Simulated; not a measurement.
# Mg2Ge2Cd, PBE: a self-consistent calculation at fixed positions

Program: an electronic-structure code (development build), plane waves with its own PAW datasets. The cell is a known structure type with other elements put in, at an estimated volume. It was generated, and needn't be a real material.

## Input

Lengths are in Å, energies in eV and positions fractional. Keys for the starting density, mixing and convergence are left out.

```yaml
crystal:
  lattice:
    - [4.195834, 0.0, 0.0]
    - [0.0, 4.195834, 0.0]
    - [0.0, 0.0, 5.691526]
  atoms:
    - { symbol: Mg, position: [0.0, 0.5, 0.5] }
    - { symbol: Mg, position: [0.5, 0.0, 0.5] }
    - { symbol: Ge, position: [0.5, 0.5, 0.24] }
    - { symbol: Ge, position: [0.5, 0.5, 0.76] }
    - { symbol: Cd, position: [0.0, 0.0, 0.0] }
kpoints:
  mp_grid: { grid: [4, 4, 3], shift: [0.5, 0.5, 0.0] }
magnetization:
  spin_polarized: false
scf:
  occupations: { method: fermi_dirac }
  lower_state_search: "off"
hamiltonian:
  pseudopotentials: { kind: paw }
  xc: pbe
basis:
  ecutwfc: 420
```

## Result

- Free energy: -20691.0602 eV per cell, -4138.2120 eV per atom (its zero depends on the PAW datasets)
- Energy extrapolated to zero smearing: -20691.0232 eV per cell
- Valence electrons: 68
- k-points at the start of the run: 6
- Spin: not polarised

Electrons near each atom are the smooth valence density's integral over a sphere (radii in Å: Mg 1.40, Ge 1.40, Cd 1.40). The spheres may overlap, only waves up to 11 Å⁻¹ are summed, and the values aren't ionic charges.

| Atom | Electrons |
|---|---|
| Mg 1 | 9.29 |
| Mg 2 | 9.29 |
| Ge 3 | 13.03 |
| Ge 4 | 13.03 |
| Cd 5 | 18.51 |

Long-wave Fourier components of the smooth valence density, as its integral over the cell times exp(-iG·r), in electrons:

| h k l | d, Å | Re | Im |
|---|---|---|---|
| 0 0 1 | 5.691 | 1.60 | 0.00 |
| 0 1 0 | 4.196 | -6.75 | 0.00 |
| 1 0 0 | 4.196 | -6.75 | 0.00 |
| 0 1 1 | 3.377 | 13.3 | 0.00 |
| 0 1 -1 | 3.377 | 13.3 | 0.00 |
| 1 0 1 | 3.377 | 13.3 | 0.00 |
| 1 0 -1 | 3.377 | 13.3 | 0.00 |
| 1 1 0 | 2.967 | 18.4 | 0.00 |
| 1 -1 0 | 2.967 | 18.4 | 0.00 |
| 0 0 2 | 2.846 | 8.07 | 0.00 |
| 1 1 1 | 2.631 | 26.6 | 0.00 |
| 1 1 -1 | 2.631 | 26.6 | 0.00 |
| 1 -1 1 | 2.631 | 26.6 | 0.00 |
| 1 -1 -1 | 2.631 | 26.6 | 0.00 |

This state isn't known to be the ground state.
